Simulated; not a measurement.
# In2ZnTe4, HSE06: a self-consistent calculation at fixed positions

Program: an electronic-structure code (development build), plane waves with its own PAW datasets. The cell is strained, with displaced atoms. It was generated, and needn't be a real material.

## Input

Lengths are in Å, energies in eV and positions fractional. Keys for the starting density, mixing and convergence are left out.

```yaml
crystal:
  lattice:
    - [0.000212, 6.075229, -0.020935]
    - [5.999883, 0.000212, 0.013712]
    - [2.98634, 3.058648, -6.089267]
  atoms:
    - { symbol: In, position: [0.532442, 0.503574, 0.979994] }
    - { symbol: In, position: [0.749385, 0.232151, 0.509077] }
    - { symbol: Zn, position: [0.999629, 0.985925, 0.996425] }
    - { symbol: Te, position: [0.38952, 0.390986, 0.727927] }
    - { symbol: Te, position: [0.639865, 0.158081, 0.234455] }
    - { symbol: Te, position: [0.849293, 0.875596, 0.763826] }
    - { symbol: Te, position: [0.130507, 0.642607, 0.235052] }
kpoints:
  mp_grid: { grid: [2, 2, 2], shift: [0, 0, 0] }
magnetization:
  spin_polarized: false
scf:
  occupations: { method: fermi_dirac }
hamiltonian:
  pseudopotentials: { kind: paw }
  xc: hse06
basis:
  ecutwfc: 420
```

## Result

The hybrid ran on the mesh above. Its free energy and density were then corrected to a 4×4×3 mesh, by adding the change that a PBE run showed between the two meshes.

- Free energy: -42460.7599 eV per cell, -6065.8228 eV per atom (its zero depends on the PAW datasets)
- Valence electrons: 102
- k-points at the start of the run: 8
- Spin: not polarised

Electrons near each atom are the smooth valence density's integral over a sphere (radii in Å: In 1.40, Zn 1.40, Te 1.40). The spheres may overlap, only waves up to 11 Å⁻¹ are summed, and the values aren't ionic charges.

| Atom | Electrons |
|---|---|
| In 1 | 11.83 |
| In 2 | 11.76 |
| Zn 3 | 11.27 |
| Te 4 | 14.26 |
| Te 5 | 14.36 |
| Te 6 | 14.47 |
| Te 7 | 14.24 |

Long-wave Fourier components of the smooth valence density, as its integral over the cell times exp(-iG·r), in electrons:

| h k l | d, Å | Re | Im |
|---|---|---|---|
| 0 0 1 | 6.085 | 12.6 | 2.13 |
| 1 0 1 | 5.451 | -0.36 | -10.3 |
| 1 0 0 | 5.421 | -1.82 | 15.5 |
| 0 1 0 | 5.391 | -0.88 | -9.06 |
| 0 1 1 | 5.372 | -0.25 | 12.7 |
| 1 1 1 | 4.269 | 9.31 | -3.65 |
| 1 -1 0 | 4.269 | 9.43 | -1.77 |
| 1 -1 1 | 3.508 | 19.5 | 39.8 |
| 1 1 2 | 3.498 | 26.1 | -41.1 |
| 1 1 0 | 3.492 | 30.8 | 41.5 |
| 1 -1 -1 | 3.482 | 26.8 | -46.0 |
| 1 0 2 | 3.385 | -0.28 | 9.00 |
| 0 1 -1 | 3.368 | 2.42 | 11.1 |
| 1 0 -1 | 3.363 | 4.71 | -1.61 |

This state isn't known to be the ground state.
